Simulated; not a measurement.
# Sc3Se3Sn3, a composed functional: a self-consistent calculation at fixed positions

Program: an electronic-structure code (development build), plane waves with its own PAW datasets. The cell is a known structure type with other elements put in, at an estimated volume. It was generated, and needn't be a real material.

## Input

Lengths are in Å, energies in eV and positions fractional. Keys for the starting density, mixing and convergence are left out.

```yaml
crystal:
  lattice:
    - [3.607007, 6.247517, 0.0]
    - [-3.607007, 6.247517, 0.0]
    - [0.0, 0.0, 4.419882]
  atoms:
    - { symbol: Sc, position: [0.5618, 0.4382, 0.5] }
    - { symbol: Sc, position: [0.4382, 0.0, 0.5] }
    - { symbol: Sc, position: [0.0, 0.5618, 0.5] }
    - { symbol: Se, position: [0.2434, 0.7566, 0.0] }
    - { symbol: Se, position: [0.7566, 0.0, 0.0] }
    - { symbol: Se, position: [0.0, 0.2434, 0.0] }
    - { symbol: Sn, position: [0.6667, 0.6666, 0.0] }
    - { symbol: Sn, position: [0.3333, 0.3334, 0.0] }
    - { symbol: Sn, position: [0.0, 0.0, 0.5] }
kpoints:
  mp_grid: { grid: [3, 3, 4], shift: [0.0, 0.0, 0.0] }
magnetization:
  spin_polarized: false
scf:
  occupations: { method: fermi_dirac }
  lower_state_search: "off"
hamiltonian:
  pseudopotentials: { kind: paw }
  xc:
    exchange: { pbe: { weight: 1.0, kappa: 0.851, mu: 0.2016 } }
    correlation: pbesol
basis:
  ecutwfc: 420
```

## Result

- Free energy: -40863.6190 eV per cell, -4540.4021 eV per atom (its zero depends on the PAW datasets)
- Energy extrapolated to zero smearing: -40863.4779 eV per cell
- Valence electrons: 123
- k-points at the start of the run: 12
- Spin: not polarised

Electrons near each atom are the smooth valence density's integral over a sphere (radii in Å: Sc 1.40, Se 1.40, Sn 1.40). The spheres may overlap, only waves up to 11 Å⁻¹ are summed, and the values aren't ionic charges.

| Atom | Electrons |
|---|---|
| Sc 1 | 9.44 |
| Sc 2 | 9.44 |
| Sc 3 | 9.44 |
| Se 4 | 15.05 |
| Se 5 | 15.05 |
| Se 6 | 15.05 |
| Sn 7 | 12.41 |
| Sn 8 | 12.41 |
| Sn 9 | 12.31 |

Long-wave Fourier components of the smooth valence density, as its integral over the cell times exp(-iG·r), in electrons:

| h k l | d, Å | Re | Im |
|---|---|---|---|
| 0 1 0 | 6.247 | 7.60 | 0.00 |
| 1 0 0 | 6.247 | 7.61 | 0.00 |
| 1 1 0 | 6.247 | 7.61 | 0.00 |
| 0 0 1 | 4.420 | 25.5 | 0.00 |
| 0 1 1 | 3.608 | 0.43 | 0.00 |
| 0 1 -1 | 3.608 | 0.43 | 0.00 |
| 1 0 1 | 3.608 | 0.44 | 0.00 |
| 1 0 -1 | 3.608 | 0.44 | 0.00 |
| 1 1 1 | 3.608 | 0.44 | 0.00 |
| 1 1 -1 | 3.608 | 0.44 | 0.00 |
| 1 2 0 | 3.607 | 9.06 | 12.6 |
| 1 -1 0 | 3.607 | 9.06 | 12.6 |
| 2 1 0 | 3.607 | 9.06 | -12.6 |
| 0 2 0 | 3.124 | 4.59 | 0.00 |

This state isn't known to be the ground state.
